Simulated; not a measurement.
# Yb4W2Ge4, PBE +U: a self-consistent calculation at fixed positions

Program: an electronic-structure code (development build), plane waves with its own PAW datasets. The cell is a known structure type with other elements put in, then strained and with its atoms displaced. It was generated, and needn't be a real material.

## Input

Lengths are in Å, energies in eV and positions fractional. Keys for the starting density, mixing and convergence are left out.

```yaml
crystal:
  lattice:
    - [6.978566, -0.058605, 0.134334]
    - [-0.058605, 6.835117, -0.090178]
    - [0.080292, -0.0539, 4.231754]
  atoms:
    - { symbol: Yb, position: [0.185853, 0.647301, 0.564775] }
    - { symbol: Yb, position: [0.362599, 0.173219, 0.553629] }
    - { symbol: Yb, position: [0.776744, 0.336525, 0.493422] }
    - { symbol: Yb, position: [0.676743, 0.817134, 0.525217] }
    - { symbol: W, position: [0.961141, 0.036326, 0.013614] }
    - { symbol: W, position: [0.432261, 0.469316, 0.993327] }
    - { symbol: Ge, position: [0.347054, 0.866193, 0.003497] }
    - { symbol: Ge, position: [0.115758, 0.402568, 0.016496] }
    - { symbol: Ge, position: [0.621452, 0.146691, 0.997986] }
    - { symbol: Ge, position: [0.857652, 0.627383, 0.119366] }
kpoints:
  mp_grid: { grid: [3, 3, 4], shift: [0.0, 0.5, 0.0] }
magnetization:
  spin_polarized: true
scf:
  occupations: { method: fermi_dirac }
hamiltonian:
  pseudopotentials: { kind: paw }
  xc: pbe
  hubbard:
    projectors: all-electron-ortho-atomic
    sites:
      - { species: W, l: d, u_eff: 0.92 }
      - { species: Yb, l: f, u_eff: 5.78 }
basis:
  ecutwfc: 420
```

## Result

- Free energy: -93122.3571 eV per cell, -9312.2357 eV per atom (its zero depends on the PAW datasets)
- Energy extrapolated to zero smearing: -93122.2366 eV per cell
- Valence electrons: 180
- k-points at the start of the run: 19
- Spin: collinear
- Total spin moment of the cell: about 2.5 μB

Electrons near each atom are the smooth valence density's integral over a sphere (radii in Å: Yb 1.40, W 1.40, Ge 1.40). The spheres may overlap, only waves up to 11 Å⁻¹ are summed, and the values aren't ionic charges. The spin moments are the program's own, from other spheres that don't overlap.

| Atom | Electrons | Spin moment, μB |
|---|---|---|
| Yb 1 | 22.41 | 0.02 |
| Yb 2 | 22.37 | 0.03 |
| Yb 3 | 22.40 | 0.02 |
| Yb 4 | 22.32 | 0.02 |
| W 5 | 12.15 | 1.17 |
| W 6 | 12.58 | 0.22 |
| Ge 7 | 13.12 | 0.01 |
| Ge 8 | 13.60 | -0.01 |
| Ge 9 | 13.47 | -0.02 |
| Ge 10 | 13.27 | 0.00 |

Long-wave Fourier components of the smooth valence density, as its integral over the cell times exp(-iG·r), in electrons:

| h k l | d, Å | Re | Im |
|---|---|---|---|
| 1 0 0 | 6.974 | -10.1 | 2.16 |
| 0 1 0 | 6.833 | -8.65 | -4.60 |
| 1 -1 0 | 4.921 | -23.0 | -1.92 |
| 1 1 0 | 4.841 | -14.7 | 15.1 |
| 0 0 1 | 4.228 | -12.5 | 6.91 |
| 1 0 1 | 3.678 | 23.7 | -18.7 |
| 0 1 -1 | 3.637 | 2.34 | -8.66 |
| 1 0 -1 | 3.557 | -5.48 | -0.55 |
| 0 1 1 | 3.555 | 4.52 | 1.14 |
| 2 0 0 | 3.487 | -34.2 | 6.24 |
| 0 2 0 | 3.416 | -20.6 | -3.52 |
| 1 -1 1 | 3.281 | 3.59 | 6.77 |
| 1 1 1 | 3.198 | 3.56 | 2.11 |
| 1 1 -1 | 3.172 | 20.7 | -2.05 |

This state isn't known to be the ground state.
